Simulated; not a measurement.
# I2Ho2F8, PBE: a self-consistent calculation at fixed positions

Program: an electronic-structure code (development build), plane waves with its own PAW datasets. The cell is disordered. It was generated, and needn't be a real material.

## Input

Lengths are in Å, energies in eV and positions fractional. Keys for the starting density, mixing and convergence are left out.

```yaml
crystal:
  lattice:
    - [5.10037, 0.954674, 0.946221]
    - [0.318981, 6.296376, -0.318222]
    - [-0.254389, 0.274468, 6.370691]
  atoms:
    - { symbol: I, position: [0.921074, 0.822133, 0.326461] }
    - { symbol: I, position: [0.041041, 0.248525, 0.235984] }
    - { symbol: Ho, position: [0.346429, 0.050694, 0.632784] }
    - { symbol: Ho, position: [0.361088, 0.549105, 0.918571] }
    - { symbol: F, position: [0.910175, 0.885278, 0.960652] }
    - { symbol: F, position: [0.733447, 0.562624, 0.169352] }
    - { symbol: F, position: [0.465297, 0.798701, 0.259251] }
    - { symbol: F, position: [0.557317, 0.398363, 0.464363] }
    - { symbol: F, position: [0.975554, 0.787796, 0.686847] }
    - { symbol: F, position: [0.550503, 0.916982, 0.00218] }
    - { symbol: F, position: [0.205074, 0.50542, 0.443004] }
    - { symbol: F, position: [0.805235, 0.128505, 0.808626] }
kpoints:
  mp_grid: { grid: [4, 3, 3], shift: [0.5, 0.5, 0.5] }
magnetization:
  spin_polarized: false
scf:
  occupations: { method: fermi_dirac }
  lower_state_search: "off"
hamiltonian:
  pseudopotentials: { kind: paw }
  xc: pbe
basis:
  ecutwfc: 420
```

## Result

- Free energy: -44116.0899 eV per cell, -3676.3408 eV per atom (its zero depends on the PAW datasets)
- Energy extrapolated to zero smearing: -44115.2793 eV per cell
- Valence electrons: 132
- k-points at the start of the run: 18
- Spin: not polarised

Electrons near each atom are the smooth valence density's integral over a sphere (radii in Å: I 1.40, Ho 1.40, F 0.96). The spheres may overlap, only waves up to 11 Å⁻¹ are summed, and the values aren't ionic charges.

| Atom | Electrons |
|---|---|
| I 1 | 14.85 |
| I 2 | 14.95 |
| Ho 3 | 18.68 |
| Ho 4 | 18.68 |
| F 5 | 6.62 |
| F 6 | 6.65 |
| F 7 | 6.64 |
| F 8 | 6.59 |
| F 9 | 6.64 |
| F 10 | 6.61 |
| F 11 | 6.62 |
| F 12 | 6.62 |

Long-wave Fourier components of the smooth valence density, as its integral over the cell times exp(-iG·r), in electrons:

| h k l | d, Å | Re | Im |
|---|---|---|---|
| 0 0 1 | 6.305 | 1.20 | -7.55 |
| 0 1 0 | 6.151 | 7.37 | 12.6 |
| 1 0 0 | 5.083 | 0.98 | -10.7 |
| 0 1 -1 | 4.502 | -11.7 | -3.01 |
| 1 1 0 | 4.438 | 1.29 | 8.26 |
| 0 1 1 | 4.310 | -3.92 | 20.5 |
| 1 0 1 | 4.294 | 7.92 | -9.22 |
| 1 1 1 | 3.819 | -4.02 | 8.33 |
| 1 0 -1 | 3.689 | -17.0 | 24.0 |
| 1 -1 0 | 3.547 | 16.1 | 7.70 |
| 1 1 -1 | 3.465 | 27.0 | -7.33 |
| 1 -1 1 | 3.284 | 13.9 | 19.1 |
| 0 0 2 | 3.152 | -6.87 | 9.04 |
| 0 2 0 | 3.076 | 10.6 | 2.87 |

This state isn't known to be the ground state.
